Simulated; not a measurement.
# Al2Br6, PBE: a self-consistent calculation at fixed positions

Program: an electronic-structure code (development build), plane waves with its own PAW datasets. The cell is a known structure type with other elements put in, at an estimated volume. It was generated, and needn't be a real material.

## Input

Lengths are in Å, energies in eV and positions fractional. Keys for the starting density, mixing and convergence are left out.

```yaml
crystal:
  lattice:
    - [3.204364, 5.539433, 0.0]
    - [3.204364, -5.539433, 0.0]
    - [2.099335, 0.0, -5.924722]
  atoms:
    - { symbol: Al, position: [0.16643, 0.83357, 0.5] }
    - { symbol: Al, position: [0.83357, 0.16643, 0.5] }
    - { symbol: Br, position: [0.57835, 0.93139, 0.2605] }
    - { symbol: Br, position: [0.06861, 0.42165, 0.7395] }
    - { symbol: Br, position: [0.42165, 0.06861, 0.7395] }
    - { symbol: Br, position: [0.93139, 0.57835, 0.2605] }
    - { symbol: Br, position: [0.77688, 0.77688, 0.74341] }
    - { symbol: Br, position: [0.22312, 0.22312, 0.25659] }
kpoints:
  mp_grid: { grid: [4, 4, 3], shift: [0.5, 0.5, 0.5] }
magnetization:
  spin_polarized: false
scf:
  occupations: { method: fermi_dirac }
  lower_state_search: "off"
hamiltonian:
  pseudopotentials: { kind: paw }
  xc: pbe
basis:
  ecutwfc: 420
```

## Result

- Free energy: -17782.6259 eV per cell, -2222.8282 eV per atom (its zero depends on the PAW datasets)
- Energy extrapolated to zero smearing: -17782.6259 eV per cell
- Valence electrons: 48
- k-points at the start of the run: 16
- Spin: not polarised

Electrons near each atom are the smooth valence density's integral over a sphere (radii in Å: Al 1.40, Br 1.40). The spheres may overlap, only waves up to 11 Å⁻¹ are summed, and the values aren't ionic charges.

| Atom | Electrons |
|---|---|
| Al 1 | 2.12 |
| Al 2 | 2.12 |
| Br 3 | 6.14 |
| Br 4 | 6.14 |
| Br 5 | 6.14 |
| Br 6 | 6.14 |
| Br 7 | 6.13 |
| Br 8 | 6.13 |

Long-wave Fourier components of the smooth valence density, as the integral over the cell of the density times exp(-iG·r), in electrons:

| h k l | d, Å | Re | Im |
|---|---|---|---|
| 0 0 1 | 5.925 | -5.64 | 0.00 |
| 1 -1 0 | 5.539 | -3.88 | 0.00 |
| 0 1 0 | 5.304 | 3.63 | 0.00 |
| 1 0 0 | 5.304 | 3.63 | 0.00 |
| 0 1 1 | 4.694 | -2.33 | 0.00 |
| 1 0 1 | 4.694 | -2.33 | 0.00 |
| 1 -1 1 | 4.046 | 1.30 | 0.00 |
| 1 -1 -1 | 4.046 | 1.30 | 0.00 |
| 1 -2 0 | 3.151 | -0.29 | 0.00 |
| 2 -1 0 | 3.151 | -0.29 | 0.00 |
| 1 1 1 | 3.150 | -1.19 | 0.00 |
| 1 1 0 | 3.020 | -16.1 | 0.00 |
| 1 -2 -1 | 3.008 | -16.1 | 0.00 |
| 2 -1 1 | 3.008 | -16.1 | 0.00 |

This state isn't known to be the ground state.
